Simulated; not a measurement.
# BaNiGeH, PBE with spin-orbit coupling: a self-consistent calculation at fixed positions

Program: an electronic-structure code (development build), plane waves with its own PAW datasets. The cell is a known structure type with other elements put in, at an estimated volume. It was generated, and needn't be a real material.

## Input

Lengths are in Å, energies in eV and positions fractional. Keys for the starting density, mixing and convergence are left out.

```yaml
crystal:
  lattice:
    - [2.129154, 3.687802, 0.0]
    - [-2.129154, 3.687802, 0.0]
    - [0.0, 0.0, 5.112177]
  atoms:
    - { symbol: Ba, position: [0.0, 0.0, 0.0] }
    - { symbol: Ni, position: [0.66667, 0.66666, 0.5395], spin: 2, spin_axis: [0.0, 0.0, 1.0] }
    - { symbol: Ge, position: [0.33333, 0.33334, 0.4551] }
    - { symbol: H, position: [0.66667, 0.66666, 0.8703] }
kpoints:
  mp_grid: { grid: [5, 5, 4], shift: [0.0, 0.0, 0.0] }
magnetization:
  noncollinear: true
  spin_orbit: true
scf:
  occupations: { method: fermi_dirac }
hamiltonian:
  pseudopotentials: { kind: paw_fr }
  xc: pbe
basis:
  ecutwfc: 420
```

## Result

- Free energy: -16106.5303 eV per cell, -4026.6326 eV per atom (its zero depends on the PAW datasets)
- Energy extrapolated to zero smearing: -16106.4735 eV per cell
- Valence electrons: 43
- k-points at the start of the run: 23
- Spin: spinor wavefunctions, with every site's spin moment under 0.01 μB

Electrons near each atom are the smooth valence density's integral over a sphere (radii in Å: Ba 1.40, Ni 1.38, Ge 1.40, H 0.66). The spheres may overlap, only waves up to 11 Å⁻¹ are summed, and the values aren't ionic charges.

| Atom | Electrons |
|---|---|
| Ba 1 | 7.41 |
| Ni 2 | 17.60 |
| Ge 3 | 12.90 |
| H 4 | 0.67 |

Long-wave Fourier components of the smooth valence density, as its integral over the cell times exp(-iG·r), in electrons:

| h k l | d, Å | Re | Im |
|---|---|---|---|
| 0 0 1 | 5.112 | -20.2 | 1.25 |
| 0 1 0 | 3.688 | -8.44 | 4.30 |
| 1 0 0 | 3.688 | -8.44 | 4.30 |
| 1 1 0 | 3.688 | -8.44 | -4.30 |
| 0 1 1 | 2.991 | 8.68 | -3.49 |
| 0 1 -1 | 2.991 | 20.0 | -2.34 |
| 1 0 1 | 2.991 | 8.68 | -3.49 |
| 1 0 -1 | 2.991 | 20.0 | -2.34 |
| 1 1 1 | 2.991 | 20.0 | 2.34 |
| 1 1 -1 | 2.991 | 8.68 | 3.49 |
| 0 0 2 | 2.556 | 20.6 | -0.59 |
| 1 -1 0 | 2.129 | 20.4 | 0.00 |
| 1 2 0 | 2.129 | 20.4 | 0.00 |
| 2 1 0 | 2.129 | 20.4 | 0.00 |

This state isn't known to be the ground state.
